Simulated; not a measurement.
# Pd4Sn2, r2SCAN: a self-consistent calculation at fixed positions

Program: an electronic-structure code (development build), plane waves with its own PAW datasets. The cell is a known structure type with other elements put in, at an estimated volume. It was generated, and needn't be a real material.

## Input

Lengths are in Å, energies in eV and positions fractional. Keys for the starting density, mixing and convergence are left out.

```yaml
crystal:
  lattice:
    - [2.232595, 3.866967, 0.0]
    - [-2.232595, 3.866967, 0.0]
    - [0.0, 0.0, 5.606974]
  atoms:
    - { symbol: Pd, position: [0.0, 0.0, 0.0] }
    - { symbol: Pd, position: [0.0, 0.0, 0.5] }
    - { symbol: Sn, position: [0.3333, 0.3334, 0.25] }
    - { symbol: Sn, position: [0.6666, 0.6667, 0.75] }
    - { symbol: Pd, position: [0.3333, 0.3334, 0.75] }
    - { symbol: Pd, position: [0.6666, 0.6667, 0.25] }
kpoints:
  mp_grid: { grid: [5, 5, 3], shift: [0.0, 0.0, 0.0] }
magnetization:
  spin_polarized: false
scf:
  occupations: { method: fermi_dirac, width: 0.0739 }
  lower_state_search: "off"
hamiltonian:
  pseudopotentials: { kind: paw }
  xc: r2scan
basis:
  ecutwfc: 500
```

## Result

- Free energy: -40023.2754 eV per cell, -6670.5459 eV per atom (its zero depends on the PAW datasets)
- Energy extrapolated to zero smearing: -40023.2614 eV per cell
- Valence electrons: 100
- k-points at the start of the run: 18
- Spin: not polarised

Electrons near each atom are the smooth valence density's integral over a sphere (radii in Å: Pd 1.40, Sn 1.40). The spheres may overlap, only waves up to 11 Å⁻¹ are summed, and the values aren't ionic charges.

| Atom | Electrons |
|---|---|
| Pd 1 | 17.37 |
| Pd 2 | 17.37 |
| Sn 3 | 12.44 |
| Sn 4 | 12.44 |
| Pd 5 | 17.57 |
| Pd 6 | 17.57 |

Long-wave Fourier components of the smooth valence density, as its integral over the cell times exp(-iG·r), in electrons:

| h k l | d, Å | Re | Im |
|---|---|---|---|
| 0 1 0 | 3.867 | 3.99 | 0.01 |
| 1 0 0 | 3.867 | 3.99 | -0.01 |
| 1 1 0 | 3.867 | 4.00 | 0.00 |
| 0 1 1 | 3.183 | 6.38 | 0.00 |
| 0 1 -1 | 3.183 | -6.38 | 0.00 |
| 1 0 1 | 3.183 | 6.38 | 0.00 |
| 1 0 -1 | 3.183 | -6.38 | 0.00 |
| 1 1 1 | 3.183 | -6.38 | 0.00 |
| 1 1 -1 | 3.183 | 6.38 | 0.00 |
| 0 0 2 | 2.804 | -15.3 | 0.00 |
| 0 1 2 | 2.270 | 32.6 | 0.00 |
| 0 1 -2 | 2.270 | 32.6 | 0.00 |
| 1 0 2 | 2.270 | 32.6 | 0.00 |
| 1 0 -2 | 2.270 | 32.6 | 0.00 |

This state isn't known to be the ground state.
